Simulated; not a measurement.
# Mg2K2As2, r2SCAN0: a self-consistent calculation at fixed positions

Program: an electronic-structure code (development build), plane waves with its own PAW datasets. The cell is a known structure type with other elements put in, then strained and with its atoms displaced. It was generated, and needn't be a real material.

## Input

Lengths are in Å, energies in eV and positions fractional. Keys for the starting density, mixing and convergence are left out.

```yaml
crystal:
  lattice:
    - [4.841633, 0.014294, -0.023058]
    - [0.014294, 4.843822, 0.023639]
    - [-0.03722, 0.038158, 7.824081]
  atoms:
    - { symbol: Mg, position: [0.962873, 0.066864, 0.97052] }
    - { symbol: Mg, position: [0.517678, 0.504555, 0.988609] }
    - { symbol: K, position: [0.497845, 0.929183, 0.645836] }
    - { symbol: K, position: [0.937184, 0.491568, 0.294508] }
    - { symbol: As, position: [0.527101, 0.922035, 0.242411] }
    - { symbol: As, position: [0.046607, 0.494675, 0.790724] }
kpoints:
  mp_grid: { grid: [2, 2, 1], shift: [0, 0, 0] }
magnetization:
  spin_polarized: false
scf:
  occupations: { method: gaussian, width: 0.0163 }
hamiltonian:
  pseudopotentials: { kind: paw }
  xc: r2scan0
basis:
  ecutwfc: 500
```

## Result

The hybrid ran on the mesh above. Its free energy and density were then corrected to a 4×4×3 mesh, by adding the change that an r2SCAN run showed between the two meshes.

- Free energy: -16667.6838 eV per cell, -2777.9473 eV per atom (its zero depends on the PAW datasets)
- Valence electrons: 68
- k-points at the start of the run: 4
- Spin: not polarised

Electrons near each atom are the smooth valence density's integral over a sphere (radii in Å: Mg 1.40, K 1.40, As 1.40). The spheres may overlap, only waves up to 11 Å⁻¹ are summed, and the values aren't ionic charges.

| Atom | Electrons |
|---|---|
| Mg 1 | 8.79 |
| Mg 2 | 8.77 |
| K 3 | 7.84 |
| K 4 | 7.88 |
| As 5 | 13.94 |
| As 6 | 14.05 |

Long-wave Fourier components of the smooth valence density, as the integral over the cell of the density times exp(-iG·r), in electrons:

| h k l | d, Å | Re | Im |
|---|---|---|---|
| 0 0 1 | 7.824 | 15.5 | 0.44 |
| 0 1 0 | 4.844 | -2.89 | 5.02 |
| 1 0 0 | 4.841 | -1.02 | 3.86 |
| 0 1 1 | 4.136 | -0.89 | -15.4 |
| 1 0 -1 | 4.135 | -3.17 | -12.1 |
| 0 1 -1 | 4.100 | -9.28 | 6.72 |
| 1 0 1 | 4.099 | 11.7 | 14.6 |
| 0 0 2 | 3.912 | -13.9 | 5.89 |
| 1 1 0 | 3.434 | -16.6 | -7.97 |
| 1 -1 0 | 3.414 | -16.1 | 14.6 |
| 1 1 1 | 3.145 | 9.36 | 2.95 |
| 1 -1 -1 | 3.145 | 15.2 | 2.89 |
| 1 1 -1 | 3.145 | 21.0 | -2.48 |
| 1 -1 1 | 3.114 | 13.0 | 5.14 |

This state isn't known to be the ground state.
